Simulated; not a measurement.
# Bi2Au4, a composed functional: a self-consistent calculation at fixed positions

Program: an electronic-structure code (development build), plane waves with its own PAW datasets. The cell is strained, with displaced atoms. It was generated, and needn't be a real material.

## Input

Lengths are in Å, energies in eV and positions fractional. Keys for the starting density, mixing and convergence are left out.

```yaml
crystal:
  lattice:
    - [-0.048391, 3.931311, 3.898228]
    - [3.853992, -0.001425, 3.851261]
    - [3.861252, 3.891604, -0.008684]
  atoms:
    - { symbol: Bi, position: [0.013173, 0.005617, 0.044098] }
    - { symbol: Bi, position: [0.271904, 0.280851, 0.24419] }
    - { symbol: Au, position: [0.653794, 0.601953, 0.644783] }
    - { symbol: Au, position: [0.183172, 0.617864, 0.632677] }
    - { symbol: Au, position: [0.627979, 0.607911, 0.110218] }
    - { symbol: Au, position: [0.64625, 0.088724, 0.623843] }
kpoints:
  mp_grid: { grid: [4, 4, 4], shift: [0.0, 0.0, 0.5] }
magnetization:
  spin_polarized: false
scf:
  occupations: { method: fermi_dirac }
  lower_state_search: "off"
hamiltonian:
  pseudopotentials: { kind: paw }
  xc: { exchange: { b88: 0.39, slater: 0.61 }, correlation: lyp }
basis:
  ecutwfc: 420
```

## Result

- Free energy: -75979.5294 eV per cell, -12663.2549 eV per atom (its zero depends on the PAW datasets)
- Energy extrapolated to zero smearing: -75979.5125 eV per cell
- Valence electrons: 106
- k-points at the start of the run: 32
- Spin: not polarised

Electrons near each atom are the smooth valence density's integral over a sphere (radii in Å: Bi 1.40, Au 1.40). The spheres may overlap, only waves up to 11 Å⁻¹ are summed, and the values aren't ionic charges.

| Atom | Electrons |
|---|---|
| Bi 1 | 12.82 |
| Bi 2 | 12.82 |
| Au 3 | 18.11 |
| Au 4 | 18.00 |
| Au 5 | 18.10 |
| Au 6 | 18.04 |

Long-wave Fourier components of the smooth valence density, as its integral over the cell times exp(-iG·r), in electrons:

| h k l | d, Å | Re | Im |
|---|---|---|---|
| 1 0 0 | 4.545 | -12.8 | 9.90 |
| 0 0 1 | 4.484 | -7.71 | 10.2 |
| 0 1 0 | 4.472 | -13.4 | 9.66 |
| 1 1 1 | 4.470 | -6.51 | -15.2 |
| 1 0 1 | 3.912 | -1.97 | -2.97 |
| 0 1 1 | 3.881 | -6.19 | -2.16 |
| 1 1 0 | 3.879 | 4.32 | 1.34 |
| 1 -1 0 | 2.770 | 15.2 | 3.41 |
| 2 1 1 | 2.768 | 16.1 | 6.07 |
| 1 0 -1 | 2.763 | 14.5 | 2.60 |
| 0 1 -1 | 2.741 | 13.6 | 1.43 |
| 1 1 2 | 2.741 | 12.2 | -9.28 |
| 1 2 1 | 2.724 | 12.1 | -9.85 |
| 2 0 1 | 2.372 | 26.2 | 3.66 |

This state isn't known to be the ground state.
